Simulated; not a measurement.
# F12NaTl4Rh2, r2SCAN: a self-consistent calculation at fixed positions

Program: an electronic-structure code (development build), plane waves with its own PAW datasets. The cell is a crystal's, with a point defect. It was generated, and needn't be a real material.

## Input

Lengths are in Å, energies in eV and positions fractional. Keys for the starting density, mixing and convergence are left out.

```yaml
crystal:
  lattice:
    - [-4.288628, 8.409499, 4.092507]
    - [4.251817, -0.070556, 4.196807]
    - [4.198193, 4.167998, -0.016932]
  atoms:
    - { symbol: F, position: [0.389529, 0.621287, 0.236572], spin: 0.6 }
    - { symbol: F, position: [0.879968, 0.121481, 0.22515], spin: 0.6 }
    - { symbol: F, position: [0.122729, 0.900869, 0.25567], spin: 0.6 }
    - { symbol: F, position: [0.622083, 0.359541, 0.238344], spin: 0.6 }
    - { symbol: F, position: [0.09506, 0.868815, 0.784383], spin: 0.6 }
    - { symbol: F, position: [0.609949, 0.361888, 0.794116], spin: 0.6 }
    - { symbol: F, position: [0.381841, 0.618796, 0.785084], spin: 0.6 }
    - { symbol: F, position: [0.872131, 0.105531, 0.786704], spin: 0.6 }
    - { symbol: F, position: [0.118086, 0.356502, 0.782511], spin: 0.6 }
    - { symbol: F, position: [0.612887, 0.843309, 0.775059], spin: 0.6 }
    - { symbol: F, position: [0.385159, 0.129264, 0.242373], spin: 0.6 }
    - { symbol: F, position: [0.885416, 0.629176, 0.24929], spin: 0.6 }
    - { symbol: Na, position: [0.746151, 0.234472, 0.508758], spin: 0.6 }
    - { symbol: Tl, position: [0.121731, 0.380123, 0.245371], spin: 0.6 }
    - { symbol: Tl, position: [0.625413, 0.904559, 0.251552], spin: 0.6 }
    - { symbol: Tl, position: [0.395154, 0.131841, 0.732059], spin: 0.6 }
    - { symbol: Tl, position: [0.880176, 0.657637, 0.736441], spin: 0.6 }
    - { symbol: Rh, position: [0.989963, 0.974949, 0.032664], spin: 4.0 }
    - { symbol: Rh, position: [0.500028, 0.465243, 0.010899], spin: -4.0 }
kpoints:
  mp_grid: { grid: [2, 4, 4], shift: [0.5, 0.0, 0.0] }
magnetization:
  spin_polarized: true
scf:
  occupations: { method: fermi_dirac, width: 0.0132 }
  lower_state_search: "off"
hamiltonian:
  pseudopotentials: { kind: paw }
  xc: r2scan
basis:
  ecutwfc: 500
```

## Result

- Free energy: -69873.2233 eV per cell, -3677.5381 eV per atom (its zero depends on the PAW datasets)
- Valence electrons: 179
- Spin: collinear
- Total spin moment of the cell: about -1.0 μB

Electrons near each atom are the smooth valence density's integral over a sphere (radii in Å: F 0.96, Na 1.40, Tl 1.40, Rh 1.40). The spheres may overlap, only waves up to 11 Å⁻¹ are summed, and the values aren't ionic charges. The spin moments are the program's own, from other spheres that don't overlap.

| Atom | Electrons | Spin moment, μB |
|---|---|---|
| F 1 | 6.65 | -0.04 |
| F 2 | 6.75 | -0.03 |
| F 3 | 6.65 | 0.00 |
| F 4 | 6.74 | 0.00 |
| F 5 | 6.70 | -0.04 |
| F 6 | 6.80 | -0.04 |
| F 7 | 6.69 | -0.01 |
| F 8 | 6.71 | 0.00 |
| F 9 | 6.63 | -0.04 |
| F 10 | 6.71 | -0.02 |
| F 11 | 6.71 | -0.05 |
| F 12 | 6.76 | -0.03 |
| Na 13 | 8.51 | 0.00 |
| Tl 14 | 11.09 | -0.02 |
| Tl 15 | 11.13 | -0.01 |
| Tl 16 | 11.10 | -0.01 |
| Tl 17 | 11.12 | -0.01 |
| Rh 18 | 16.59 | -0.23 |
| Rh 19 | 16.83 | -0.25 |

Long-wave Fourier components of the smooth valence density, as its integral over the cell times exp(-iG·r), in electrons:

| h k l | d, Å | Re | Im |
|---|---|---|---|
| 1 0 0 | 9.686 | -1.09 | 11.4 |
| 0 1 0 | 5.090 | 4.39 | -9.37 |
| 0 1 1 | 5.077 | -5.04 | 2.78 |
| 1 0 1 | 5.066 | -1.14 | -8.47 |
| 1 -1 0 | 4.924 | 22.7 | -3.50 |
| 2 0 0 | 4.843 | 32.0 | 1.40 |
| 0 0 1 | 4.842 | 28.0 | -4.16 |
| 1 1 1 | 4.815 | 24.1 | 1.58 |
| 1 -1 -1 | 4.234 | 22.6 | -0.86 |
| 2 0 1 | 4.203 | 21.9 | -0.55 |
| 1 1 0 | 4.179 | 21.6 | 13.0 |
| 2 -1 0 | 3.916 | 4.33 | -5.74 |
| 1 0 -1 | 3.844 | 1.02 | -3.69 |
| 2 1 1 | 3.813 | -3.98 | -2.96 |

This state isn't known to be the ground state.
